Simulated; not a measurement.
# Ge2Fe4O8, PBE +U: a self-consistent calculation at fixed positions

Program: an electronic-structure code (development build), plane waves with its own PAW datasets. The cell matches entry 9009520 of the Crystallography Open Database, at 0.971 times its volume per atom.

## Input

Lengths are in Å, energies in eV and positions fractional. Keys for the starting density, mixing and convergence are left out.

```yaml
crystal:
  lattice:
    - [0.0, 4.16513949, 4.16513949]
    - [4.16513949, 0.0, 4.16513949]
    - [4.16513949, 4.16513949, 0.0]
  atoms:
    - { symbol: Ge, position: [0.125, 0.125, 0.125], spin: 0.0 }
    - { symbol: Ge, position: [0.875, 0.875, 0.875], spin: 0.0 }
    - { symbol: Fe, position: [0.5, 0.5, 0.5], spin: 4.0 }
    - { symbol: Fe, position: [0.0, 0.5, 0.5], spin: 4.0 }
    - { symbol: Fe, position: [0.5, 0.5, 0.0], spin: -4.0 }
    - { symbol: Fe, position: [0.5, 0.0, 0.5], spin: -4.0 }
    - { symbol: O, position: [0.2466, 0.2466, 0.2466], spin: 0.0 }
    - { symbol: O, position: [0.2398, 0.7534, 0.7534], spin: 0.0 }
    - { symbol: O, position: [0.2466, 0.2466, 0.7602], spin: 0.0 }
    - { symbol: O, position: [0.7534, 0.2398, 0.7534], spin: 0.0 }
    - { symbol: O, position: [0.7602, 0.2466, 0.2466], spin: 0.0 }
    - { symbol: O, position: [0.7534, 0.7534, 0.7534], spin: 0.0 }
    - { symbol: O, position: [0.2466, 0.7602, 0.2466], spin: 0.0 }
    - { symbol: O, position: [0.7534, 0.7534, 0.2398], spin: 0.0 }
kpoints:
  mp_grid: { grid: [4, 4, 4], shift: [0.0, 0.0, 0.0] }
magnetization:
  spin_polarized: true
scf:
  occupations: { method: fermi_dirac }
hamiltonian:
  pseudopotentials: { kind: paw }
  xc: pbe
  hubbard:
    projectors: all-electron-ortho-atomic
    sites: [{ species: Fe, l: d, u_eff: 6.78 }]
basis:
  ecutwfc: 420
```

## Result

- Free energy: -31042.8703 eV per cell, -2217.3479 eV per atom (its zero depends on the PAW datasets)
- Energy extrapolated to zero smearing: -31042.8703 eV per cell
- Valence electrons: 140
- k-points at the start of the run: 18
- Spin: collinear
- Total spin moment of the cell: about 0.0 μB

Electrons near each atom are the smooth valence density's integral over a sphere (radii in Å: Ge 1.40, Fe 1.40, O 0.95). The spheres may overlap, only waves up to 11 Å⁻¹ are summed, and the values aren't ionic charges. The spin moments are the program's own, from other spheres that don't overlap.

| Atom | Electrons | Spin moment, μB |
|---|---|---|
| Ge 1 | 14.97 | 0.00 |
| Ge 2 | 14.97 | 0.00 |
| Fe 3 | 15.49 | 3.48 |
| Fe 4 | 15.49 | 3.48 |
| Fe 5 | 15.49 | -3.48 |
| Fe 6 | 15.49 | -3.48 |
| O 7 | 5.81 | -0.02 |
| O 8 | 5.81 | -0.02 |
| O 9 | 5.81 | 0.02 |
| O 10 | 5.81 | 0.02 |
| O 11 | 5.81 | -0.02 |
| O 12 | 5.81 | -0.02 |
| O 13 | 5.81 | 0.02 |
| O 14 | 5.81 | 0.02 |

Long-wave Fourier components of the smooth valence density, as its integral over the cell times exp(-iG·r), in electrons:

| h k l | d, Å | Re | Im |
|---|---|---|---|
| 0 0 1 | 4.809 | -9.53 | 0.00 |
| 0 1 0 | 4.809 | -9.53 | 0.00 |
| 1 0 0 | 4.809 | -9.53 | 0.00 |
| 1 1 1 | 4.809 | 9.53 | 0.00 |
| 0 1 -1 | 2.945 | 18.9 | 0.00 |
| 1 0 -1 | 2.945 | 18.9 | 0.00 |
| 1 1 2 | 2.945 | -18.9 | 0.00 |
| 1 2 1 | 2.945 | -18.9 | 0.00 |
| 1 -1 0 | 2.945 | 18.9 | 0.00 |
| 2 1 1 | 2.945 | -18.9 | 0.00 |
| 0 1 2 | 2.512 | -32.7 | 0.00 |
| 0 2 1 | 2.512 | -32.7 | 0.00 |
| 1 0 2 | 2.512 | -32.7 | 0.00 |
| 1 2 2 | 2.512 | -32.7 | 0.00 |

This state isn't known to be the ground state.
